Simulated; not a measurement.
# C3O2H4, CAM-B3LYP: a self-consistent calculation at fixed positions

Program: an electronic-structure code (development build), plane waves with its own PAW datasets. The system is an isolated atom, molecule or cluster in a periodic box.

## Input

Lengths are in Å, energies in eV and positions fractional. Keys for the starting density, mixing and convergence are left out.

```yaml
crystal:
  lattice:
    - [10.952986, 0.0, 0.0]
    - [0.0, 8.992695, 0.0]
    - [0.0, 0.0, 9.678141]
  atoms:
    - { symbol: C, position: [0.585651509, 0.452867771, 0.456445474] }
    - { symbol: O, position: [0.493567211, 0.43140117, 0.365386356] }
    - { symbol: C, position: [0.379749457, 0.500976504, 0.429185865] }
    - { symbol: O, position: [0.431559541, 0.583143468, 0.558433522] }
    - { symbol: C, position: [0.554682847, 0.521853965, 0.55963382] }
    - { symbol: H, position: [0.679279427, 0.390633483, 0.43726282] }
    - { symbol: H, position: [0.320720573, 0.441846067, 0.444336657] }
    - { symbol: H, position: [0.366425201, 0.609366517, 0.362967212] }
    - { symbol: H, position: [0.620504792, 0.56460526, 0.637032788] }
kpoints:
  mp_grid: { grid: [1, 1, 1], shift: [0, 0, 0] }
magnetization:
  spin_polarized: false
scf:
  occupations: { method: fixed }
hamiltonian:
  pseudopotentials: { kind: paw }
  xc: cam_b3lyp
basis:
  ecutwfc: 420
```

## Result

- Free energy: -1950.7861 eV per cell, -216.7540 eV per atom (its zero depends on the PAW datasets)
- Valence electrons: 28
- k-points at the start of the run: 1
- Spin: not polarised

Electrons near each atom are the smooth valence density's integral over a sphere (radii in Å: C 1.06, O 0.95, H 0.66). The spheres may overlap, only waves up to 11 Å⁻¹ are summed, and the values aren't ionic charges.

| Atom | Electrons |
|---|---|
| C 1 | 5.11 |
| O 2 | 5.95 |
| C 3 | 4.58 |
| O 4 | 5.80 |
| C 5 | 4.92 |
| H 6 | 0.75 |
| H 7 | 1.25 |
| H 8 | 0.79 |
| H 9 | 0.84 |

Long-wave Fourier components of the smooth valence density, as its integral over the cell times exp(-iG·r), in electrons:

| h k l | d, Å | Re | Im |
|---|---|---|---|
| 1 0 0 | 10.953 | -23.2 | -2.12 |
| 0 0 1 | 9.678 | -22.8 | -4.16 |
| 0 1 0 | 8.993 | -24.5 | 0.00 |
| 1 0 1 | 7.253 | 17.5 | 5.06 |
| 1 0 -1 | 7.253 | 19.9 | -1.66 |
| 1 1 0 | 6.950 | 22.2 | 1.81 |
| 1 -1 0 | 6.950 | 18.4 | 1.84 |
| 0 1 1 | 6.588 | 16.5 | 3.22 |
| 0 1 -1 | 6.588 | 23.4 | -4.07 |
| 1 1 1 | 5.645 | -13.8 | -4.13 |
| 1 1 -1 | 5.645 | -22.3 | 2.18 |
| 1 -1 1 | 5.645 | -16.7 | -4.74 |
| 1 -1 -1 | 5.645 | -12.7 | 0.78 |
| 2 0 0 | 5.476 | 12.5 | 2.83 |

This state isn't known to be the ground state.
